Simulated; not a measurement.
# Cs2Os2F6, r2SCAN: a self-consistent calculation at fixed positions

Program: an electronic-structure code (development build), plane waves with its own PAW datasets. The cell is a known structure type with other elements put in, at an estimated volume. It was generated, and needn't be a real material.

## Input

Lengths are in Å, energies in eV and positions fractional. Keys for the starting density, mixing and convergence are left out.

```yaml
crystal:
  lattice:
    - [3.19626, 1.84536, 5.014688]
    - [-3.19626, 1.84536, 5.014688]
    - [0.0, -3.69073, 5.014688]
  atoms:
    - { symbol: Cs, position: [0.2428, 0.2428, 0.2428] }
    - { symbol: Cs, position: [0.7428, 0.7428, 0.7428] }
    - { symbol: Os, position: [0.9924, 0.9924, 0.9924] }
    - { symbol: Os, position: [0.4924, 0.4924, 0.4924] }
    - { symbol: F, position: [0.7819, 0.6854, 0.2827] }
    - { symbol: F, position: [0.2827, 0.7819, 0.6854] }
    - { symbol: F, position: [0.6854, 0.2827, 0.7819] }
    - { symbol: F, position: [0.7827, 0.1854, 0.2819] }
    - { symbol: F, position: [0.1854, 0.2819, 0.7827] }
    - { symbol: F, position: [0.2819, 0.7827, 0.1854] }
kpoints:
  mp_grid: { grid: [4, 4, 4], shift: [0.0, 0.0, 0.0] }
magnetization:
  spin_polarized: false
scf:
  occupations: { method: fermi_dirac }
  lower_state_search: "off"
hamiltonian:
  pseudopotentials: { kind: paw }
  xc: r2scan
basis:
  ecutwfc: 500
```

## Result

- Free energy: -39022.6379 eV per cell, -3902.2638 eV per atom (its zero depends on the PAW datasets)
- Energy extrapolated to zero smearing: -39022.6297 eV per cell
- Valence electrons: 92
- k-points at the start of the run: 13
- Spin: not polarised

Electrons near each atom are the smooth valence density's integral over a sphere (radii in Å: Cs 1.40, Os 1.40, F 0.96). The spheres may overlap, only waves up to 11 Å⁻¹ are summed, and the values aren't ionic charges.

| Atom | Electrons |
|---|---|
| Cs 1 | 6.71 |
| Cs 2 | 6.71 |
| Os 3 | 14.32 |
| Os 4 | 14.32 |
| F 5 | 6.70 |
| F 6 | 6.70 |
| F 7 | 6.70 |
| F 8 | 6.70 |
| F 9 | 6.70 |
| F 10 | 6.70 |

Long-wave Fourier components of the smooth valence density, as its integral over the cell times exp(-iG·r), in electrons:

| h k l | d, Å | Re | Im |
|---|---|---|---|
| 0 1 1 | 4.459 | 25.0 | -3.70 |
| 1 0 1 | 4.459 | 25.0 | -3.70 |
| 1 1 0 | 4.459 | 25.0 | -3.70 |
| 0 1 -1 | 3.196 | 14.6 | 0.00 |
| 1 0 -1 | 3.196 | 14.6 | 0.00 |
| 1 -1 0 | 3.196 | 14.6 | 0.00 |
| 1 1 2 | 3.111 | 14.4 | 0.25 |
| 1 2 1 | 3.111 | 14.4 | 0.25 |
| 2 1 1 | 3.111 | 14.4 | 0.25 |
| 0 1 2 | 2.695 | 11.7 | 0.02 |
| 1 0 2 | 2.695 | -11.7 | -0.02 |
| 0 2 1 | 2.695 | -11.7 | -0.02 |
| 1 2 0 | 2.695 | 11.7 | 0.02 |
| 2 0 1 | 2.695 | 11.7 | 0.02 |

This state isn't known to be the ground state.
